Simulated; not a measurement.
# Pr2Co2AlC, a composed functional +U: a self-consistent calculation at fixed positions

Program: an electronic-structure code (development build), plane waves with its own PAW datasets. The cell is strained, with displaced atoms. It was generated, and needn't be a real material.

## Input

Lengths are in Å, energies in eV and positions fractional. Keys for the starting density, mixing and convergence are left out.

```yaml
crystal:
  lattice:
    - [-1.917939, 2.878178, 4.220893]
    - [4.070425, 0.118166, 0.027796]
    - [2.092948, 3.185709, -4.35183]
  atoms:
    - { symbol: Pr, position: [0.19334, 0.712307, 0.776952] }
    - { symbol: Pr, position: [0.802368, 0.326622, 0.182825] }
    - { symbol: Co, position: [0.313325, 0.970664, 0.333895] }
    - { symbol: Co, position: [0.71964, 0.013231, 0.700964] }
    - { symbol: Al, position: [0.51383, 0.485391, 0.495818] }
    - { symbol: C, position: [0.012116, 0.032737, 0.990669] }
kpoints:
  mp_grid: { grid: [4, 5, 4], shift: [0.5, 0.5, 0.5] }
magnetization:
  spin_polarized: false
scf:
  occupations: { method: fermi_dirac }
hamiltonian:
  pseudopotentials: { kind: paw }
  xc: { exchange: { rpbe: 0.69, pbe: 0.31 }, correlation: vwn5 }
  hubbard:
    projectors: all-electron-ortho-atomic
    sites: [{ species: Pr, l: f, u_eff: 3.76 }]
basis:
  ecutwfc: 420
```

## Result

- Free energy: -25143.7950 eV per cell, -4190.6325 eV per atom (its zero depends on the PAW datasets)
- Energy extrapolated to zero smearing: -25143.7130 eV per cell
- Valence electrons: 67
- k-points at the start of the run: 40
- Spin: not polarised

Electrons near each atom are the smooth valence density's integral over a sphere (radii in Å: Pr 1.40, Co 1.39, Al 1.40, C 1.06). The spheres may overlap, only waves up to 11 Å⁻¹ are summed, and the values aren't ionic charges.

| Atom | Electrons |
|---|---|
| Pr 1 | 10.54 |
| Pr 2 | 10.48 |
| Co 3 | 17.19 |
| Co 4 | 17.42 |
| Al 5 | 2.57 |
| C 6 | 3.88 |

Eigenvalues of the Hubbard occupation matrices (for one spin):

- Pr 1 4f: 0.01 0.01 0.02 0.02 0.02 0.02 0.98
- Pr 2 4f: 0.01 0.01 0.01 0.02 0.02 0.02 0.98

Long-wave Fourier components of the smooth valence density, as its integral over the cell times exp(-iG·r), in electrons:

| h k l | d, Å | Re | Im |
|---|---|---|---|
| 0 0 1 | 5.054 | -5.34 | 2.20 |
| 1 0 0 | 4.848 | -0.96 | 0.87 |
| 1 0 -1 | 4.297 | 20.4 | 1.10 |
| 0 1 0 | 3.697 | 24.3 | 1.35 |
| 1 -1 -1 | 3.653 | 25.6 | -0.82 |
| 0 1 1 | 3.469 | -17.5 | 0.12 |
| 1 -1 0 | 3.287 | -20.2 | 0.18 |
| 1 0 1 | 3.026 | -4.47 | 5.61 |
| 1 -1 -2 | 2.715 | 1.04 | -1.62 |
| 1 1 0 | 2.684 | 5.75 | -1.17 |
| 0 1 -1 | 2.658 | -2.79 | -4.31 |
| 1 0 -2 | 2.635 | -17.4 | 0.00 |
| 2 -1 -1 | 2.566 | 2.44 | 1.11 |
| 2 0 -1 | 2.546 | -9.32 | 0.69 |

This state isn't known to be the ground state.
